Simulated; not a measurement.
# Pb2F2Cl, r2SCAN: a self-consistent calculation at fixed positions

Program: an electronic-structure code (development build), plane waves with its own PAW datasets. The cell is a crystal's, with a point defect. It was generated, and needn't be a real material.

## Input

Lengths are in Å, energies in eV and positions fractional. Keys for the starting density, mixing and convergence are left out.

```yaml
crystal:
  lattice:
    - [4.051328, -0.000163, -9.8e-05]
    - [-0.000163, 4.051559, -2.3e-05]
    - [-0.000172, -4.0e-05, 7.133087]
  atoms:
    - { symbol: Pb, position: [0.999847, 0.43827, 0.201377] }
    - { symbol: Pb, position: [0.45649, 0.948535, 0.833532] }
    - { symbol: F, position: [0.994836, 0.050906, 0.994822] }
    - { symbol: F, position: [0.50148, 0.498453, 0.00218] }
    - { symbol: Cl, position: [0.566095, 0.993991, 0.375828] }
kpoints:
  mp_grid: { grid: [5, 5, 3], shift: [0.5, 0.5, 0.0] }
magnetization:
  spin_polarized: false
scf:
  occupations: { method: cold, width: 0.0274 }
  lower_state_search: "off"
hamiltonian:
  pseudopotentials: { kind: paw }
  xc: r2scan
basis:
  ecutwfc: 500
```

## Result

- Free energy: -26546.5113 eV per cell, -5309.3023 eV per atom (its zero depends on the PAW datasets)
- Energy extrapolated to zero smearing: -26546.5109 eV per cell
- Valence electrons: 49
- k-points at the start of the run: 38
- Spin: not polarised

Electrons near each atom are the smooth valence density's integral over a sphere (radii in Å: Pb 1.40, F 0.96, Cl 1.28). The spheres may overlap, only waves up to 11 Å⁻¹ are summed, and the values aren't ionic charges.

| Atom | Electrons |
|---|---|
| Pb 1 | 11.87 |
| Pb 2 | 11.91 |
| F 3 | 6.78 |
| F 4 | 6.76 |
| Cl 5 | 6.21 |

Long-wave Fourier components of the smooth valence density, as its integral over the cell times exp(-iG·r), in electrons:

| h k l | d, Å | Re | Im |
|---|---|---|---|
| 0 0 1 | 7.133 | 18.7 | -5.27 |
| 0 1 0 | 4.052 | 4.75 | -2.34 |
| 1 0 0 | 4.051 | -4.09 | -0.33 |
| 0 0 2 | 3.567 | 0.28 | 7.13 |
| 0 1 -1 | 3.523 | 3.57 | -13.6 |
| 0 1 1 | 3.523 | -6.91 | 10.3 |
| 1 0 -1 | 3.523 | -2.00 | 10.2 |
| 1 0 1 | 3.523 | 4.43 | -14.5 |
| 1 -1 0 | 2.865 | -6.33 | 6.20 |
| 1 1 0 | 2.865 | -5.03 | -6.86 |
| 0 1 -2 | 2.677 | 4.77 | -13.0 |
| 1 0 -2 | 2.677 | -2.57 | 12.6 |
| 0 1 2 | 2.677 | -1.59 | 11.6 |
| 1 0 2 | 2.677 | -1.92 | -10.4 |

This state isn't known to be the ground state.
